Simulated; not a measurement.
# N2S2C4H6, r2SCAN: a self-consistent calculation at fixed positions

Program: an electronic-structure code (development build), plane waves with its own PAW datasets. The system is an isolated atom, molecule or cluster in a periodic box.

## Input

Lengths are in Å, energies in eV and positions fractional. Keys for the starting density, mixing and convergence are left out.

```yaml
crystal:
  lattice:
    - [12.087236, 0.0, 0.0]
    - [0.0, 11.746103, 0.0]
    - [0.0, 0.0, 11.79317]
  atoms:
    - { symbol: "N", position: [0.385974055, 0.371847193, 0.670404013] }
    - { symbol: S, position: [0.371236191, 0.315710338, 0.530744902] }
    - { symbol: C, position: [0.459829106, 0.423315991, 0.463964768] }
    - { symbol: C, position: [0.404930834, 0.49194812, 0.376351918] }
    - { symbol: "N", position: [0.455294559, 0.472070665, 0.664094723] }
    - { symbol: C, position: [0.502574737, 0.499781423, 0.564534074] }
    - { symbol: C, position: [0.57782605, 0.598488661, 0.550068691] }
    - { symbol: S, position: [0.693199838, 0.582244091, 0.487791984] }
    - { symbol: H, position: [0.306800162, 0.401062512, 0.685549691] }
    - { symbol: H, position: [0.537418715, 0.382653055, 0.424685273] }
    - { symbol: H, position: [0.462861679, 0.550622846, 0.335202083] }
    - { symbol: H, position: [0.372122629, 0.436890953, 0.314450309] }
    - { symbol: H, position: [0.340544884, 0.542671858, 0.427181598] }
    - { symbol: H, position: [0.55216887, 0.684289662, 0.586639766] }
kpoints:
  mp_grid: { grid: [1, 1, 1], shift: [0.0, 0.0, 0.0] }
magnetization:
  spin_polarized: false
scf:
  occupations: { method: fixed }
  lower_state_search: "off"
hamiltonian:
  pseudopotentials: { kind: paw }
  xc: r2scan
basis:
  ecutwfc: 500
```

## Result

- Free energy: -3680.2443 eV per cell, -262.8746 eV per atom (its zero depends on the PAW datasets)
- Valence electrons: 44
- k-points at the start of the run: 1
- Spin: not polarised

Electrons near each atom are the smooth valence density's integral over a sphere (radii in Å: N 1.02, S 1.32, C 1.06, H 0.66). The spheres may overlap, only waves up to 11 Å⁻¹ are summed, and the values aren't ionic charges.

| Atom | Electrons |
|---|---|
| N 1 | 5.29 |
| S 2 | 5.69 |
| C 3 | 4.51 |
| C 4 | 4.71 |
| N 5 | 5.26 |
| C 6 | 4.64 |
| C 7 | 4.41 |
| S 8 | 5.67 |
| H 9 | 0.93 |
| H 10 | 0.82 |
| H 11 | 0.87 |
| H 12 | 0.93 |
| H 13 | 0.81 |
| H 14 | 0.81 |

Long-wave Fourier components of the smooth valence density, as its integral over the cell times exp(-iG·r), in electrons:

| h k l | d, Å | Re | Im |
|---|---|---|---|
| 1 0 0 | 12.087 | -32.8 | -6.61 |
| 0 0 1 | 11.793 | -33.5 | 7.08 |
| 0 1 0 | 11.746 | -34.2 | -6.71 |
| 1 0 1 | 8.441 | 26.8 | -3.42 |
| 1 0 -1 | 8.441 | 22.3 | 8.57 |
| 1 1 0 | 8.424 | 15.3 | 9.70 |
| 1 -1 0 | 8.424 | 36.7 | -1.71 |
| 0 1 1 | 8.322 | 29.1 | -0.72 |
| 0 1 -1 | 8.322 | 22.1 | 8.48 |
| 1 1 1 | 6.855 | -13.8 | -3.54 |
| 1 1 -1 | 6.855 | -7.47 | -5.40 |
| 1 -1 1 | 6.855 | -26.4 | 10.2 |
| 1 -1 -1 | 6.855 | -28.7 | -4.57 |
| 2 0 0 | 6.044 | 11.4 | 12.3 |

This state isn't known to be the ground state.
